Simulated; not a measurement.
# FeCo3, PBE: a self-consistent calculation at fixed positions

Program: an electronic-structure code (development build), plane waves with its own PAW datasets. The cell is a known structure type with other elements put in, then strained and with its atoms displaced. It was generated, and needn't be a real material.

## Input

Lengths are in Å, energies in eV and positions fractional. Keys for the starting density, mixing and convergence are left out.

```yaml
crystal:
  lattice:
    - [3.550551, 0.014556, 0.01496]
    - [0.014556, 3.517485, 0.014894]
    - [0.01496, 0.014894, 3.542499]
  atoms:
    - { symbol: Fe, position: [0.001281, 0.034751, 0.980808] }
    - { symbol: Co, position: [0.976162, 0.507257, 0.466803] }
    - { symbol: Co, position: [0.50252, 0.998477, 0.504301] }
    - { symbol: Co, position: [0.498245, 0.507181, 0.99285] }
kpoints:
  mp_grid: { grid: [5, 5, 5], shift: [0.0, 0.0, 0.5] }
magnetization:
  spin_polarized: false
scf:
  occupations: { method: fermi_dirac }
  lower_state_search: "off"
hamiltonian:
  pseudopotentials: { kind: paw }
  xc: pbe
basis:
  ecutwfc: 420
```

## Result

- Free energy: -19858.0636 eV per cell, -4964.5159 eV per atom (its zero depends on the PAW datasets)
- Energy extrapolated to zero smearing: -19857.9066 eV per cell
- Valence electrons: 67
- k-points at the start of the run: 63
- Spin: not polarised

Electrons near each atom are the smooth valence density's integral over a sphere (radii in Å: Fe 1.40, Co 1.39). The spheres may overlap, only waves up to 11 Å⁻¹ are summed, and the values aren't ionic charges.

| Atom | Electrons |
|---|---|
| Fe 1 | 16.07 |
| Co 2 | 17.06 |
| Co 3 | 17.05 |
| Co 4 | 17.06 |

Long-wave Fourier components of the smooth valence density, as its integral over the cell times exp(-iG·r), in electrons:

| h k l | d, Å | Re | Im |
|---|---|---|---|
| 1 0 0 | 3.550 | -1.28 | 2.00 |
| 0 0 1 | 3.542 | -0.93 | -0.34 |
| 0 1 0 | 3.517 | -1.40 | -1.34 |
| 1 0 1 | 2.518 | -0.51 | -3.97 |
| 1 1 0 | 2.509 | -1.38 | -3.79 |
| 0 1 1 | 2.506 | -1.37 | 1.05 |
| 1 0 -1 | 2.497 | -1.23 | -0.12 |
| 1 -1 0 | 2.489 | -1.20 | 0.84 |
| 0 1 -1 | 2.486 | -2.06 | -5.61 |
| 1 1 1 | 2.059 | 37.3 | 1.88 |
| 1 -1 -1 | 2.036 | 37.4 | 0.76 |
| 1 -1 1 | 2.036 | 36.1 | 7.02 |
| 1 1 -1 | 2.036 | 36.9 | -4.45 |
| 2 0 0 | 1.775 | 32.5 | 2.31 |

This state isn't known to be the ground state.
